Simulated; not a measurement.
# Cu, PBE: a self-consistent calculation at fixed positions

Program: an electronic-structure code (development build), plane waves with its own PAW datasets. The cell matches entry 9013020 of the Crystallography Open Database, at 0.943 times its volume per atom.

## Input

Lengths are in Å, energies in eV and positions fractional. Keys for the starting density, mixing and convergence are left out.

```yaml
crystal:
  lattice:
    - [0.0, 1.797648, 1.797648]
    - [1.797648, 0.0, 1.797648]
    - [1.797648, 1.797648, 0.0]
  atoms:
    - { symbol: Cu, position: [0.0, 0.0, 0.0] }
kpoints:
  mp_grid: { grid: [8, 8, 8], shift: [0.0, 0.0, 0.0] }
magnetization:
  spin_polarized: false
scf:
  occupations: { method: fermi_dirac }
  lower_state_search: "off"
hamiltonian:
  pseudopotentials: { kind: paw }
  xc: pbe
basis:
  ecutwfc: 420
```

## Result

- Free energy: -6625.1469 eV per cell, -6625.1469 eV per atom (its zero depends on the PAW datasets)
- Energy extrapolated to zero smearing: -6625.1369 eV per cell
- Valence electrons: 19
- k-points at the start of the run: 29
- Spin: not polarised

Electrons near each atom are the smooth valence density's integral over a sphere (radii in Å: Cu 1.40). The spheres may overlap, only waves up to 11 Å⁻¹ are summed, and the values aren't ionic charges.

| Atom | Electrons |
|---|---|
| Cu 1 | 18.81 |

Long-wave Fourier components of the smooth valence density, as its integral over the cell times exp(-iG·r), in electrons:

| h k l | d, Å | Re | Im |
|---|---|---|---|
| 0 0 1 | 2.076 | 11.7 | 0.00 |
| 0 1 0 | 2.076 | 11.7 | 0.00 |
| 1 0 0 | 2.076 | 11.7 | 0.00 |
| 1 1 1 | 2.076 | 11.7 | 0.00 |
| 0 1 1 | 1.798 | 10.4 | 0.00 |
| 1 0 1 | 1.798 | 10.4 | 0.00 |
| 1 1 0 | 1.798 | 10.4 | 0.00 |
| 0 1 -1 | 1.271 | 6.87 | 0.00 |
| 1 0 -1 | 1.271 | 6.87 | 0.00 |
| 1 1 2 | 1.271 | 6.87 | 0.00 |
| 1 2 1 | 1.271 | 6.87 | 0.00 |
| 1 -1 0 | 1.271 | 6.87 | 0.00 |
| 2 1 1 | 1.271 | 6.87 | 0.00 |
| 0 1 2 | 1.084 | 5.17 | 0.00 |

This state isn't known to be the ground state.
